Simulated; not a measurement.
# La6Sb2O6, a composed functional: a self-consistent calculation at fixed positions

Program: an electronic-structure code (development build), plane waves with its own PAW datasets. The cell is a known structure type with other elements put in, at an estimated volume, with no exact symmetry. It was generated, and needn't be a real material.

## Input

Lengths are in Å, energies in eV and positions fractional. Keys for the starting density, mixing and convergence are left out.

```yaml
crystal:
  lattice:
    - [0.00165228, 4.09907126, 0.07883668]
    - [6.86264683, -2.04674648, 0.0187688]
    - [-1.10962189, 1.84089729, -10.70694871]
  atoms:
    - { symbol: La, position: [0.616447, 0.790364, 0.557902] }
    - { symbol: La, position: [0.395714, 0.210011, 0.437539] }
    - { symbol: La, position: [0.611224, 0.358759, 0.102187] }
    - { symbol: La, position: [0.350747, 0.654631, 0.899602] }
    - { symbol: La, position: [0.162505, 0.095591, 0.792411] }
    - { symbol: La, position: [0.855272, 0.897137, 0.20752] }
    - { symbol: Sb, position: [0.114849, 0.563518, 0.323541] }
    - { symbol: Sb, position: [0.861572, 0.443108, 0.683168] }
    - { symbol: O, position: [0.189212, 0.964638, 0.582023] }
    - { symbol: O, position: [0.833441, 0.031035, 0.413632] }
    - { symbol: O, position: [0.431718, 0.087199, 0.204877] }
    - { symbol: O, position: [0.559258, 0.917654, 0.802056] }
    - { symbol: O, position: [0.165159, 0.313168, 0.994374] }
    - { symbol: O, position: [0.841839, 0.69867, 0.017933] }
kpoints:
  mp_grid: { grid: [5, 3, 2], shift: [0.5, 0.5, 0.0] }
magnetization:
  spin_polarized: false
scf:
  occupations: { method: gaussian, width: 0.0915 }
  lower_state_search: "off"
hamiltonian:
  pseudopotentials: { kind: paw }
  xc: { exchange: r2scan, correlation: pbesol }
basis:
  ecutwfc: 500
```

## Result

- Free energy: -54113.5157 eV per cell, -3865.2511 eV per atom (its zero depends on the PAW datasets)
- Energy extrapolated to zero smearing: -54113.5157 eV per cell
- Valence electrons: 132
- k-points at the start of the run: 16
- Spin: not polarised

Electrons near each atom are the smooth valence density's integral over a sphere (radii in Å: La 1.40, Sb 1.40, O 0.95). The spheres may overlap, only waves up to 11 Å⁻¹ are summed, and the values aren't ionic charges.

| Atom | Electrons |
|---|---|
| La 1 | 8.20 |
| La 2 | 8.19 |
| La 3 | 8.30 |
| La 4 | 8.30 |
| La 5 | 8.22 |
| La 6 | 8.28 |
| Sb 7 | 13.30 |
| Sb 8 | 13.28 |
| O 9 | 5.77 |
| O 10 | 5.78 |
| O 11 | 5.75 |
| O 12 | 5.77 |
| O 13 | 5.73 |
| O 14 | 5.74 |

Long-wave Fourier components of the smooth valence density, as its integral over the cell times exp(-iG·r), in electrons:

| h k l | d, Å | Re | Im |
|---|---|---|---|
| 0 0 1 | 10.731 | -4.47 | -0.80 |
| 0 1 0 | 6.821 | 0.03 | 1.42 |
| 0 1 -1 | 6.070 | -7.07 | -0.10 |
| 0 1 1 | 5.487 | -9.87 | 0.07 |
| 0 0 2 | 5.365 | -6.40 | 0.62 |
| 0 1 -2 | 4.465 | 2.35 | -0.27 |
| 0 1 2 | 4.006 | -4.89 | 1.46 |
| 1 0 0 | 3.904 | 5.61 | -0.55 |
| 1 -1 0 | 3.866 | -3.45 | -3.62 |
| 1 -1 1 | 3.860 | 5.21 | -0.96 |
| 1 0 1 | 3.810 | -5.46 | -2.41 |
| 0 0 3 | 3.577 | 6.49 | -2.00 |
| 1 0 -1 | 3.542 | -2.58 | 0.14 |
| 1 -1 -1 | 3.450 | 9.01 | 2.31 |

This state isn't known to be the ground state.
